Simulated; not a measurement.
# Sr2Zn4, PBE: a self-consistent calculation at fixed positions

Program: an electronic-structure code (development build), plane waves with its own PAW datasets. The cell is strained, with displaced atoms. It was generated, and needn't be a real material.

## Input

Lengths are in Å, energies in eV and positions fractional. Keys for the starting density, mixing and convergence are left out.

```yaml
crystal:
  lattice:
    - [-2.319871, 3.784939, 3.799575]
    - [4.642822, 0.002274, -0.000385]
    - [2.32358, 3.785754, -3.798121]
  atoms:
    - { symbol: Sr, position: [0.29312, 0.040428, 0.206605] }
    - { symbol: Sr, position: [0.701511, 0.943326, 0.801896] }
    - { symbol: Zn, position: [0.276051, 0.33132, 0.603532] }
    - { symbol: Zn, position: [0.88834, 0.343718, 0.226959] }
    - { symbol: Zn, position: [0.7177, 0.659076, 0.392953] }
    - { symbol: Zn, position: [0.118003, 0.679577, 0.764268] }
kpoints:
  mp_grid: { grid: [4, 5, 4], shift: [0.0, 0.0, 0.5] }
magnetization:
  spin_polarized: false
scf:
  occupations: { method: fermi_dirac }
  lower_state_search: "off"
hamiltonian:
  pseudopotentials: { kind: paw }
  xc: pbe
basis:
  ecutwfc: 420
```

## Result

- Free energy: -20365.8827 eV per cell, -3394.3138 eV per atom (its zero depends on the PAW datasets)
- Energy extrapolated to zero smearing: -20365.8171 eV per cell
- Valence electrons: 68
- k-points at the start of the run: 40
- Spin: not polarised

Electrons near each atom are the smooth valence density's integral over a sphere (radii in Å: Sr 1.40, Zn 1.40). The spheres may overlap, only waves up to 11 Å⁻¹ are summed, and the values aren't ionic charges.

| Atom | Electrons |
|---|---|
| Sr 1 | 8.11 |
| Sr 2 | 8.10 |
| Zn 3 | 11.29 |
| Zn 4 | 11.23 |
| Zn 5 | 11.27 |
| Zn 6 | 11.25 |

Long-wave Fourier components of the smooth valence density, as its integral over the cell times exp(-iG·r), in electrons:

| h k l | d, Å | Re | Im |
|---|---|---|---|
| 1 0 0 | 5.364 | 7.83 | -0.47 |
| 0 0 1 | 5.362 | -9.87 | -0.24 |
| 1 -1 -1 | 3.962 | -6.80 | -0.09 |
| 0 1 0 | 3.961 | -7.81 | 1.00 |
| 0 1 1 | 3.960 | 0.15 | 1.55 |
| 1 -1 0 | 3.956 | 0.08 | -1.17 |
| 1 0 -1 | 3.799 | -9.68 | 0.87 |
| 1 0 1 | 3.785 | 16.6 | 0.66 |
| 1 1 0 | 2.741 | -13.2 | -1.21 |
| 1 -1 -2 | 2.741 | 16.2 | 0.12 |
| 2 -1 -1 | 2.740 | -12.0 | 0.01 |
| 0 1 -1 | 2.740 | 15.5 | -0.98 |
| 1 1 1 | 2.738 | -20.0 | 0.86 |
| 0 1 2 | 2.738 | -18.7 | -0.86 |

This state isn't known to be the ground state.
